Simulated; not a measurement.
# F, PBE: a self-consistent calculation at fixed positions

Program: an electronic-structure code (development build), plane waves with its own PAW datasets. The system is an isolated atom, molecule or cluster in a periodic box.

## Input

Lengths are in Å, energies in eV and positions fractional. Keys for the starting density, mixing and convergence are left out.

```yaml
crystal:
  lattice:
    - [6.389555, 0.0, 0.0]
    - [0.0, 7.071367, 0.0]
    - [0.0, 0.0, 6.12319]
  atoms:
    - { symbol: F, position: [0.278847, 0.775757, 0.193822] }
kpoints:
  mp_grid: { grid: [1, 1, 1], shift: [0.0, 0.0, 0.0] }
magnetization:
  spin_polarized: false
scf:
  occupations: { method: fermi_dirac }
  lower_state_search: "off"
hamiltonian:
  pseudopotentials: { kind: paw }
  xc: pbe
basis:
  ecutwfc: 420
```

## Result

- Free energy: -804.0273 eV per cell, -804.0273 eV per atom (its zero depends on the PAW datasets)
- Energy extrapolated to zero smearing: -803.8921 eV per cell
- Valence electrons: 7
- k-points at the start of the run: 1
- Spin: not polarised

Electrons near each atom are the smooth valence density's integral over a sphere (radii in Å: F 0.96). The spheres may overlap, only waves up to 11 Å⁻¹ are summed, and the values aren't ionic charges.

| Atom | Electrons |
|---|---|
| F 1 | 6.24 |

Long-wave Fourier components of the smooth valence density, as its integral over the cell times exp(-iG·r), in electrons:

| h k l | d, Å | Re | Im |
|---|---|---|---|
| 0 1 0 | 7.071 | 1.07 | 6.54 |
| 1 0 0 | 6.390 | -1.18 | -6.44 |
| 0 0 1 | 6.123 | 2.25 | -6.11 |
| 1 1 0 | 4.741 | 5.84 | -2.09 |
| 1 -1 0 | 4.741 | -6.20 | 0.12 |
| 0 1 1 | 4.629 | 6.06 | 1.17 |
| 0 1 -1 | 4.629 | -5.37 | 3.04 |
| 1 0 1 | 4.421 | -6.01 | -1.04 |
| 1 0 -1 | 4.421 | 5.25 | -3.10 |
| 1 1 1 | 3.749 | 0.06 | -5.79 |
| 1 1 -1 | 3.749 | 3.71 | 4.44 |
| 1 -1 1 | 3.749 | -1.90 | 5.47 |
| 1 -1 -1 | 3.749 | -2.11 | -5.39 |
| 0 2 0 | 3.536 | -5.37 | 1.80 |

This state isn't known to be the ground state.
